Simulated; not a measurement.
# K2LiAlCF5, r2SCAN: a self-consistent calculation at fixed positions

Program: an electronic-structure code (development build), plane waves with its own PAW datasets. The cell is a crystal's, with a point defect. It was generated, and needn't be a real material.

## Input

Lengths are in Å, energies in eV and positions fractional. Keys for the starting density, mixing and convergence are left out.

```yaml
crystal:
  lattice:
    - [-0.000463, 3.801557, 3.795533]
    - [3.7931, -0.001755, 3.796825]
    - [3.797843, 3.807592, -0.006498]
  atoms:
    - { symbol: K, position: [0.289414, 0.206235, 0.277145] }
    - { symbol: K, position: [0.768101, 0.73071, 0.756026] }
    - { symbol: Li, position: [0.471008, 0.507847, 0.520892] }
    - { symbol: Al, position: [0.019857, 0.009999, 0.975404] }
    - { symbol: C, position: [0.784336, 0.215886, 0.221795] }
    - { symbol: F, position: [0.235236, 0.733495, 0.252499] }
    - { symbol: F, position: [0.234915, 0.760194, 0.816086] }
    - { symbol: F, position: [0.764585, 0.210964, 0.804395] }
    - { symbol: F, position: [0.22946, 0.218416, 0.805117] }
    - { symbol: F, position: [0.745136, 0.778455, 0.240969] }
kpoints:
  mp_grid: { grid: [4, 4, 4], shift: [0.0, 0.0, 0.5] }
magnetization:
  spin_polarized: true
scf:
  occupations: { method: fermi_dirac }
hamiltonian:
  pseudopotentials: { kind: paw }
  xc: r2scan
total_charge: 1
basis:
  ecutwfc: 500
```

## Result

- Free energy: -8142.5848 eV per cell, -814.2585 eV per atom (its zero depends on the PAW datasets)
- Energy extrapolated to zero smearing: -8142.5794 eV per cell
- Valence electrons: 62
- k-points at the start of the run: 32
- Spin: collinear
- Total spin moment of the cell: about 2.0 μB

Electrons near each atom are the smooth valence density's integral over a sphere (radii in Å: K 1.40, Li 1.40, Al 1.40, C 1.06, F 0.96). The spheres may overlap, only waves up to 11 Å⁻¹ are summed, and the values aren't ionic charges. The spin moments are the program's own, from other spheres that don't overlap.

| Atom | Electrons | Spin moment, μB |
|---|---|---|
| K 1 | 7.93 | 0.00 |
| K 2 | 7.92 | 0.02 |
| Li 3 | 3.23 | 0.01 |
| Al 4 | 7.10 | 0.01 |
| C 5 | 3.26 | 0.98 |
| F 6 | 6.77 | 0.06 |
| F 7 | 6.88 | 0.00 |
| F 8 | 6.83 | 0.05 |
| F 9 | 6.84 | 0.03 |
| F 10 | 6.74 | 0.02 |

Long-wave Fourier components of the smooth valence density, as its integral over the cell times exp(-iG·r), in electrons:

| h k l | d, Å | Re | Im |
|---|---|---|---|
| 0 0 1 | 4.395 | 5.79 | 2.74 |
| 0 1 0 | 4.387 | 4.29 | 4.05 |
| 1 0 0 | 4.385 | 1.21 | -3.78 |
| 1 1 1 | 4.385 | 5.48 | 2.82 |
| 1 0 1 | 3.805 | 0.22 | 2.84 |
| 1 1 0 | 3.799 | -0.13 | 1.13 |
| 0 1 1 | 3.796 | 7.22 | -1.39 |
| 0 1 -1 | 2.692 | -1.59 | -0.42 |
| 1 1 2 | 2.689 | 5.88 | 0.88 |
| 1 0 -1 | 2.687 | 5.07 | -2.40 |
| 2 1 1 | 2.686 | -2.52 | -3.89 |
| 1 -1 0 | 2.686 | 3.63 | -0.39 |
| 1 2 1 | 2.683 | 4.58 | 4.53 |
| 1 0 2 | 2.296 | 2.79 | 2.34 |

This state isn't known to be the ground state.
